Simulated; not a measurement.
# Y6Pd12Si12, PBEsol: a self-consistent calculation at fixed positions

Program: an electronic-structure code (development build), plane waves with its own PAW datasets. The cell is a slab in vacuum. It was generated, and needn't be a real material.

## Input

Lengths are in Å, energies in eV and positions fractional. Keys for the starting density, mixing and convergence are left out.

```yaml
crystal:
  lattice:
    - [5.768903, 0.0, 0.0]
    - [-0.043453, -6.209117, 0.0]
    - [0.0, 0.0, 24.212676]
  atoms:
    - { symbol: "Y", position: [0.136963, 0.253971, 0.050891] }
    - { symbol: "Y", position: [0.398862, 0.747755, 0.162607] }
    - { symbol: "Y", position: [0.676633, 0.259105, 0.267896] }
    - { symbol: "Y", position: [0.949726, 0.753443, 0.372255] }
    - { symbol: "Y", position: [0.217439, 0.241723, 0.479455] }
    - { symbol: "Y", position: [0.479205, 0.746849, 0.586358] }
    - { symbol: Pd, position: [0.632963, 0.501393, 0.052485] }
    - { symbol: Pd, position: [0.90558, 0.011464, 0.15858] }
    - { symbol: Pd, position: [0.179035, 0.506821, 0.264832] }
    - { symbol: Pd, position: [0.457807, 0.006893, 0.37203] }
    - { symbol: Pd, position: [0.711628, 0.504181, 0.480585] }
    - { symbol: Pd, position: [0.985235, 0.996189, 0.586546] }
    - { symbol: Pd, position: [0.63681, 0.996532, 0.056322] }
    - { symbol: Pd, position: [0.887958, 0.501911, 0.159558] }
    - { symbol: Pd, position: [0.167821, 0.993766, 0.265109] }
    - { symbol: Pd, position: [0.441794, 0.494462, 0.372191] }
    - { symbol: Pd, position: [0.725917, 0.001609, 0.478043] }
    - { symbol: Pd, position: [0.984617, 0.50375, 0.586097] }
    - { symbol: Si, position: [0.320965, 0.754355, 0.027693] }
    - { symbol: Si, position: [0.583973, 0.252293, 0.134653] }
    - { symbol: Si, position: [0.862928, 0.735879, 0.237015] }
    - { symbol: Si, position: [0.143336, 0.238433, 0.346474] }
    - { symbol: Si, position: [0.394622, 0.749662, 0.453925] }
    - { symbol: Si, position: [0.663958, 0.245748, 0.558885] }
    - { symbol: Si, position: [0.958108, 0.754132, 0.08006] }
    - { symbol: Si, position: [0.21897, 0.241132, 0.188932] }
    - { symbol: Si, position: [0.482228, 0.743201, 0.291261] }
    - { symbol: Si, position: [0.769732, 0.232153, 0.400956] }
    - { symbol: Si, position: [0.045266, 0.740867, 0.50599] }
    - { symbol: Si, position: [0.316149, 0.243488, 0.611726] }
kpoints:
  mp_grid: { grid: [3, 3, 1], shift: [0.0, 0.0, 0.0] }
magnetization:
  spin_polarized: false
scf:
  occupations: { method: fermi_dirac }
  lower_state_search: "off"
hamiltonian:
  pseudopotentials: { kind: paw }
  xc: pbesol
basis:
  ecutwfc: 420
```

## Result

- Free energy: -113128.6934 eV per cell, -3770.9564 eV per atom (its zero depends on the PAW datasets)
- Energy extrapolated to zero smearing: -113128.4233 eV per cell
- Valence electrons: 330
- k-points at the start of the run: 5
- Spin: not polarised

Electrons near each atom are the smooth valence density's integral over a sphere (radii in Å: Y 1.40, Pd 1.40, Si 1.40). The spheres may overlap, only waves up to 11 Å⁻¹ are summed, and the values aren't ionic charges.

| Atom | Electrons |
|---|---|
| Y 1 | 8.66 |
| Y 2 | 8.74 |
| Y 3 | 8.73 |
| Y 4 | 8.72 |
| Y 5 | 8.73 |
| Y 6 | 8.68 |
| Pd 7 | 17.28 |
| Pd 8 | 17.47 |
| Pd 9 | 17.52 |
| Pd 10 | 17.49 |
| Pd 11 | 17.42 |
| Pd 12 | 17.27 |
| Pd 13 | 17.33 |
| Pd 14 | 17.49 |
| Pd 15 | 17.50 |
| Pd 16 | 17.43 |
| Pd 17 | 17.47 |
| Pd 18 | 17.27 |
| Si 19 | 3.22 |
| Si 20 | 3.51 |
| Si 21 | 3.55 |
| Si 22 | 3.51 |
| Si 23 | 3.47 |
| Si 24 | 3.45 |
| Si 25 | 3.44 |
| Si 26 | 3.52 |
| Si 27 | 3.51 |
| Si 28 | 3.53 |
| Si 29 | 3.50 |
| Si 30 | 3.18 |

Long-wave Fourier components of the smooth valence density, as its integral over the cell times exp(-iG·r), in electrons:

| h k l | d, Å | Re | Im |
|---|---|---|---|
| 0 0 1 | 24.213 | -63.1 | -136 |
| 0 0 2 | 12.106 | 40.6 | -50.4 |
| 0 0 3 | 8.071 | -15.1 | -3.17 |
| 0 1 0 | 6.209 | 0.05 | 0.67 |
| 0 0 4 | 6.053 | -8.20 | -44.8 |
| 0 1 1 | 6.014 | -2.33 | -2.58 |
| 0 1 -1 | 6.014 | 0.58 | -2.27 |
| 1 0 0 | 5.769 | 9.07 | 24.9 |
| 1 0 1 | 5.612 | -10.2 | 12.6 |
| 1 0 -1 | 5.612 | 0.63 | -0.33 |
| 0 1 2 | 5.525 | 3.83 | -1.99 |
| 0 1 -2 | 5.525 | -2.89 | -3.15 |
| 1 0 2 | 5.208 | 6.69 | 2.04 |
| 1 0 -2 | 5.208 | -51.4 | 95.3 |

This state isn't known to be the ground state.
